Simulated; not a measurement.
# F6AuO2Sn2S2Ni3, a composed functional +U: a self-consistent calculation at fixed positions

Program: an electronic-structure code (development build), plane waves with its own PAW datasets. The cell is a stack of two films. It was generated, and needn't be a real material.

## Input

Lengths are in Å, energies in eV and positions fractional. Keys for the starting density, mixing and convergence are left out.

```yaml
crystal:
  lattice:
    - [5.096783, -0.011658, -0.063228]
    - [-0.018047, -4.991127, -0.052265]
    - [-0.110891, 0.091221, 9.065521]
  atoms:
    - { symbol: F, position: [0.193996, 0.698329, 0.068714] }
    - { symbol: F, position: [0.929968, 0.246075, 0.291785] }
    - { symbol: F, position: [0.379528, 0.189685, 0.156089] }
    - { symbol: F, position: [0.750464, 0.766544, 0.203814] }
    - { symbol: Au, position: [0.059393, 0.968904, 0.177093] }
    - { symbol: O, position: [0.517837, 0.447795, 0.388009] }
    - { symbol: O, position: [0.396462, 0.307957, 0.457835] }
    - { symbol: F, position: [0.223279, 0.816451, 0.337625] }
    - { symbol: F, position: [0.905686, 0.127838, 0.024615] }
    - { symbol: Sn, position: [0.533392, 0.924715, 0.587641] }
    - { symbol: S, position: [0.472067, 0.431059, 0.78512] }
    - { symbol: S, position: [0.104274, 0.923358, 0.850204] }
    - { symbol: Sn, position: [0.046946, 0.431595, 0.584156] }
    - { symbol: Ni, position: [0.790591, 0.679081, 0.81727], spin: 2.0 }
    - { symbol: Ni, position: [0.785703, 0.180372, 0.817885], spin: 2.0 }
    - { symbol: Ni, position: [0.03709, 0.927544, 0.584293], spin: 2.0 }
kpoints:
  mp_grid: { grid: [4, 4, 2], shift: [0.0, 0.0, 0.0] }
magnetization:
  spin_polarized: true
scf:
  occupations: { method: fermi_dirac }
hamiltonian:
  pseudopotentials: { kind: paw }
  xc:
    exchange: { pbe: { weight: 1.0, kappa: 0.934, mu: 0.1619 } }
    correlation: lyp
  hubbard:
    projectors: all-electron-ortho-atomic
    sites: [{ species: Ni, l: d, u_eff: 4.42 }]
basis:
  ecutwfc: 420
```

## Result

- Free energy: -50154.0649 eV per cell, -3134.6291 eV per atom (its zero depends on the PAW datasets)
- Energy extrapolated to zero smearing: -50153.9788 eV per cell
- Valence electrons: 167
- k-points at the start of the run: 20
- Spin: collinear
- Total spin moment of the cell: about -1.0 μB

Electrons near each atom are the smooth valence density's integral over a sphere (radii in Å: F 0.96, Au 1.40, O 0.95, Sn 1.40, S 1.32, Ni 1.38). The spheres may overlap, only waves up to 11 Å⁻¹ are summed, and the values aren't ionic charges. The spin moments are the program's own, from other spheres that don't overlap.

| Atom | Electrons | Spin moment, μB |
|---|---|---|
| F 1 | 6.76 | 0.00 |
| F 2 | 6.73 | -0.01 |
| F 3 | 6.63 | 0.00 |
| F 4 | 6.67 | 0.00 |
| Au 5 | 19.48 | 0.00 |
| O 6 | 6.18 | -0.29 |
| O 7 | 6.31 | -0.20 |
| F 8 | 6.75 | -0.01 |
| F 9 | 6.86 | 0.00 |
| Sn 10 | 12.20 | 0.00 |
| S 11 | 5.63 | -0.01 |
| S 12 | 5.60 | 0.01 |
| Sn 13 | 12.24 | 0.00 |
| Ni 14 | 18.27 | 0.02 |
| Ni 15 | 18.32 | 0.02 |
| Ni 16 | 17.82 | -0.09 |

Long-wave Fourier components of the smooth valence density, as its integral over the cell times exp(-iG·r), in electrons:

| h k l | d, Å | Re | Im |
|---|---|---|---|
| 0 0 1 | 9.062 | -7.16 | 13.7 |
| 1 0 0 | 5.096 | 36.8 | 11.0 |
| 0 1 0 | 4.990 | 30.3 | 5.38 |
| 0 0 2 | 4.531 | -18.1 | -14.6 |
| 1 0 -1 | 4.489 | 37.3 | 14.2 |
| 0 1 -1 | 4.410 | 5.18 | 6.98 |
| 1 0 1 | 4.396 | -23.1 | 15.9 |
| 0 1 1 | 4.334 | 1.81 | -7.77 |
| 1 -1 0 | 3.568 | 16.5 | -10.3 |
| 1 1 0 | 3.562 | 25.3 | 3.26 |
| 1 0 -2 | 3.428 | 21.1 | -5.56 |
| 0 1 -2 | 3.389 | -11.6 | 22.6 |
| 1 1 -1 | 3.352 | 13.6 | 10.9 |
| 1 0 2 | 3.345 | -28.7 | -39.2 |

This state isn't known to be the ground state.
